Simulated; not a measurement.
# N5P3, r2SCAN: a self-consistent calculation at fixed positions

Program: an electronic-structure code (development build), plane waves with its own PAW datasets. The cell is strained, with displaced atoms. It was generated, and needn't be a real material.

## Input

Lengths are in Å, energies in eV and positions fractional. Keys for the starting density, mixing and convergence are left out.

```yaml
crystal:
  lattice:
    - [0.013451, 2.508411, 0.026054]
    - [-0.053401, 0.043872, 4.325758]
    - [6.566883, 1.265399, -2.227959]
  atoms:
    - { symbol: "N", position: [0.093695, 0.961675, 0.793821] }
    - { symbol: "N", position: [0.891922, 0.16538, 0.201499] }
    - { symbol: "N", position: [0.514338, 0.52122, 0.990569] }
    - { symbol: P, position: [0.700128, 0.771305, 0.642101] }
    - { symbol: P, position: [0.321447, 0.146562, 0.356378] }
    - { symbol: P, position: [0.961508, 0.31204, 0.006333] }
    - { symbol: "N", position: [0.80963, 0.926296, 0.449352] }
    - { symbol: "N", position: [0.231654, 0.483141, 0.557953] }
kpoints:
  mp_grid: { grid: [7, 5, 3], shift: [0.5, 0.0, 0.5] }
magnetization:
  spin_polarized: false
scf:
  occupations: { method: fermi_dirac }
  lower_state_search: "off"
hamiltonian:
  pseudopotentials: { kind: paw }
  xc: r2scan
basis:
  ecutwfc: 500
```

## Result

- Free energy: -4202.5093 eV per cell, -525.3137 eV per atom (its zero depends on the PAW datasets)
- Energy extrapolated to zero smearing: -4202.5093 eV per cell
- Valence electrons: 40
- k-points at the start of the run: 53
- Spin: not polarised

Electrons near each atom are the smooth valence density's integral over a sphere (radii in Å: N 1.02, P 1.39). The spheres may overlap, only waves up to 11 Å⁻¹ are summed, and the values aren't ionic charges.

| Atom | Electrons |
|---|---|
| N 1 | 5.57 |
| N 2 | 5.58 |
| N 3 | 5.48 |
| P 4 | 8.01 |
| P 5 | 7.66 |
| P 6 | 7.95 |
| N 7 | 5.36 |
| N 8 | 5.54 |

Long-wave Fourier components of the smooth valence density, as its integral over the cell times exp(-iG·r), in electrons:

| h k l | d, Å | Re | Im |
|---|---|---|---|
| 0 0 1 | 6.532 | -2.44 | 0.37 |
| 0 1 -1 | 4.135 | 3.00 | -2.39 |
| 0 1 0 | 4.075 | 2.44 | -2.41 |
| 0 0 2 | 3.266 | 4.26 | -0.14 |
| 0 1 -2 | 3.107 | -8.30 | -3.77 |
| 0 1 1 | 3.031 | -8.41 | -4.39 |
| 1 0 1 | 2.468 | 2.34 | 0.62 |
| 1 0 0 | 2.458 | 3.49 | 0.58 |
| 0 1 -3 | 2.261 | -7.85 | 6.35 |
| 0 1 2 | 2.212 | -7.60 | 5.32 |
| 1 1 0 | 2.189 | 5.30 | 1.96 |
| 1 0 2 | 2.183 | -4.72 | 0.20 |
| 0 0 3 | 2.177 | -2.26 | 0.40 |
| 1 0 -1 | 2.163 | -5.33 | 0.71 |

This state isn't known to be the ground state.
